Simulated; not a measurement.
# F2Se2Er2, LDA: a self-consistent calculation at fixed positions

Program: an electronic-structure code (development build), plane waves with its own PAW datasets. The cell is a known structure type with other elements put in, then strained and with its atoms displaced. It was generated, and needn't be a real material.

## Input

Lengths are in Å, energies in eV and positions fractional. Keys for the starting density, mixing and convergence are left out.

```yaml
crystal:
  lattice:
    - [3.961685, -0.016081, 0.004464]
    - [-0.016081, 3.76877, 0.008983]
    - [0.008119, 0.016339, 7.061564]
  atoms:
    - { symbol: F, position: [0.778442, 0.267153, 0.004822] }
    - { symbol: F, position: [0.259525, 0.708907, 0.999423] }
    - { symbol: Se, position: [0.275231, 0.241771, 0.648645] }
    - { symbol: Se, position: [0.736705, 0.743344, 0.359875] }
    - { symbol: Er, position: [0.261896, 0.276181, 0.238871] }
    - { symbol: Er, position: [0.700133, 0.751123, 0.774072] }
kpoints:
  mp_grid: { grid: [5, 5, 3], shift: [0.5, 0.0, 0.0] }
magnetization:
  spin_polarized: false
scf:
  occupations: { method: fermi_dirac, width: 0.0392 }
  lower_state_search: "off"
hamiltonian:
  pseudopotentials: { kind: paw }
  xc: lda
basis:
  ecutwfc: 420
```

## Result

- Free energy: -36086.9860 eV per cell, -6014.4977 eV per atom (its zero depends on the PAW datasets)
- Energy extrapolated to zero smearing: -36086.8409 eV per cell
- Valence electrons: 90
- k-points at the start of the run: 38
- Spin: not polarised

Electrons near each atom are the smooth valence density's integral over a sphere (radii in Å: F 0.96, Se 1.40, Er 1.40). The spheres may overlap, only waves up to 11 Å⁻¹ are summed, and the values aren't ionic charges.

| Atom | Electrons |
|---|---|
| F 1 | 6.67 |
| F 2 | 6.68 |
| Se 3 | 15.13 |
| Se 4 | 15.10 |
| Er 5 | 19.96 |
| Er 6 | 20.00 |

Long-wave Fourier components of the smooth valence density, as its integral over the cell times exp(-iG·r), in electrons:

| h k l | d, Å | Re | Im |
|---|---|---|---|
| 0 0 1 | 7.061 | -0.41 | 0.13 |
| 1 0 0 | 3.962 | -8.83 | -0.74 |
| 0 1 0 | 3.769 | -4.66 | 0.05 |
| 0 0 2 | 3.531 | -25.1 | 2.52 |
| 1 0 1 | 3.458 | -10.1 | -3.91 |
| 1 0 -1 | 3.452 | 13.4 | 4.95 |
| 0 1 1 | 3.331 | -14.7 | 4.13 |
| 0 1 -1 | 3.318 | 10.0 | -2.91 |
| 1 -1 0 | 2.742 | 36.7 | 5.81 |
| 1 1 0 | 2.719 | -36.3 | -1.51 |
| 1 0 2 | 2.639 | -18.2 | 1.54 |
| 1 0 -2 | 2.633 | 30.5 | 2.41 |
| 0 1 2 | 2.583 | -24.8 | 0.62 |
| 0 1 -2 | 2.571 | 25.0 | 1.72 |

This state isn't known to be the ground state.
